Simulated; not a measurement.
# Dy2, PBEsol: a self-consistent calculation at fixed positions

Program: an electronic-structure code (development build), plane waves with its own PAW datasets. The system is an isolated atom, molecule or cluster in a periodic box.

## Input

Lengths are in Å, energies in eV and positions fractional. Keys for the starting density, mixing and convergence are left out.

```yaml
crystal:
  lattice:
    - [15.676145, 0.0, 0.0]
    - [0.0, 12.839009, 0.0]
    - [0.0, 0.0, 13.072171]
  atoms:
    - { symbol: Dy, position: [0.253285, 0.851517, 0.8673] }
    - { symbol: Dy, position: [0.492587, 0.935397, 0.01529] }
kpoints:
  mp_grid: { grid: [1, 1, 1], shift: [0.0, 0.0, 0.0] }
magnetization:
  spin_polarized: false
scf:
  occupations: { method: fermi_dirac }
  lower_state_search: "off"
hamiltonian:
  pseudopotentials: { kind: paw }
  xc: pbesol
basis:
  ecutwfc: 420
```

## Result

- Free energy: -20981.4330 eV per cell, -10490.7165 eV per atom (its zero depends on the PAW datasets)
- Energy extrapolated to zero smearing: -20980.5876 eV per cell
- Valence electrons: 40
- k-points at the start of the run: 1
- Spin: not polarised

Electrons near each atom are the smooth valence density's integral over a sphere (radii in Å: Dy 1.40). The spheres may overlap, only waves up to 11 Å⁻¹ are summed, and the values aren't ionic charges.

| Atom | Electrons |
|---|---|
| Dy 1 | 17.78 |
| Dy 2 | 17.78 |

Long-wave Fourier components of the smooth valence density, as its integral over the cell times exp(-iG·r), in electrons:

| h k l | d, Å | Re | Im |
|---|---|---|---|
| 1 0 0 | 15.676 | -19.9 | -20.4 |
| 0 0 1 | 13.072 | 32.2 | 12.4 |
| 0 1 0 | 12.839 | 29.2 | 23.1 |
| 1 0 1 | 10.040 | -5.14 | -12.0 |
| 1 0 -1 | 10.040 | -32.9 | -15.1 |
| 1 1 0 | 9.933 | -2.04 | -19.8 |
| 1 -1 0 | 9.933 | -33.0 | -4.28 |
| 0 1 1 | 9.160 | 14.1 | 24.0 |
| 0 1 -1 | 9.160 | 34.9 | 10.8 |
| 1 1 1 | 7.909 | 0.88 | -3.21 |
| 1 1 -1 | 7.909 | -14.2 | -27.7 |
| 1 -1 1 | 7.909 | -18.6 | -10.1 |
| 1 -1 -1 | 7.909 | -35.5 | 8.68 |
| 2 0 0 | 7.838 | -0.06 | 2.48 |

This state isn't known to be the ground state.
